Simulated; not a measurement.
# V2O2Cl2, PBE: a self-consistent calculation at fixed positions

Program: an electronic-structure code (development build), plane waves with its own PAW datasets. The cell is a known structure type with other elements put in, then strained and with its atoms displaced. It was generated, and needn't be a real material.

## Input

Lengths are in Å, energies in eV and positions fractional. Keys for the starting density, mixing and convergence are left out.

```yaml
crystal:
  lattice:
    - [3.759416, -0.020575, 0.002386]
    - [-0.017214, 3.115652, -0.013339]
    - [0.005164, -0.034504, 8.035415]
  atoms:
    - { symbol: V, position: [0.21673, 0.275429, 0.112573], spin: 2.0 }
    - { symbol: V, position: [0.786279, 0.78134, 0.878622], spin: 2.0 }
    - { symbol: O, position: [0.279752, 0.746629, 0.96614] }
    - { symbol: O, position: [0.721279, 0.317075, 0.031882] }
    - { symbol: Cl, position: [0.192066, 0.741939, 0.31288] }
    - { symbol: Cl, position: [0.774914, 0.288606, 0.672159] }
kpoints:
  mp_grid: { grid: [5, 6, 3], shift: [0.0, 0.5, 0.5] }
magnetization:
  spin_polarized: true
scf:
  occupations: { method: fermi_dirac }
hamiltonian:
  pseudopotentials: { kind: paw }
  xc: pbe
basis:
  ecutwfc: 420
```

## Result

- Free energy: -9123.5702 eV per cell, -1520.5950 eV per atom (its zero depends on the PAW datasets)
- Energy extrapolated to zero smearing: -9123.4979 eV per cell
- Valence electrons: 52
- k-points at the start of the run: 45
- Spin: collinear
- Total spin moment of the cell: about 4.0 μB

Electrons near each atom are the smooth valence density's integral over a sphere (radii in Å: V 1.40, O 0.95, Cl 1.28). The spheres may overlap, only waves up to 11 Å⁻¹ are summed, and the values aren't ionic charges. The spin moments are the program's own, from other spheres that don't overlap.

| Atom | Electrons | Spin moment, μB |
|---|---|---|
| V 1 | 13.07 | 1.40 |
| V 2 | 12.88 | 1.47 |
| O 3 | 5.81 | -0.01 |
| O 4 | 5.79 | -0.01 |
| Cl 5 | 6.38 | 0.01 |
| Cl 6 | 6.34 | 0.01 |

Long-wave Fourier components of the smooth valence density, as its integral over the cell times exp(-iG·r), in electrons:

| h k l | d, Å | Re | Im |
|---|---|---|---|
| 0 0 1 | 8.035 | 23.6 | 0.31 |
| 0 0 2 | 4.018 | 5.32 | -0.36 |
| 1 0 0 | 3.759 | 4.61 | 0.21 |
| 1 0 1 | 3.407 | -16.6 | -1.37 |
| 1 0 -1 | 3.403 | 17.3 | -0.15 |
| 0 1 0 | 3.115 | -2.78 | 0.45 |
| 0 1 -1 | 2.913 | 5.12 | -1.44 |
| 0 1 1 | 2.896 | -7.63 | 1.99 |
| 1 0 2 | 2.747 | -9.50 | 0.01 |
| 1 0 -2 | 2.743 | 5.22 | -0.97 |
| 0 0 3 | 2.678 | 3.35 | 0.18 |
| 0 1 -2 | 2.472 | 19.5 | -4.40 |
| 0 1 2 | 2.452 | -21.6 | 2.58 |
| 1 -1 0 | 2.412 | 2.04 | 0.02 |

This state isn't known to be the ground state.
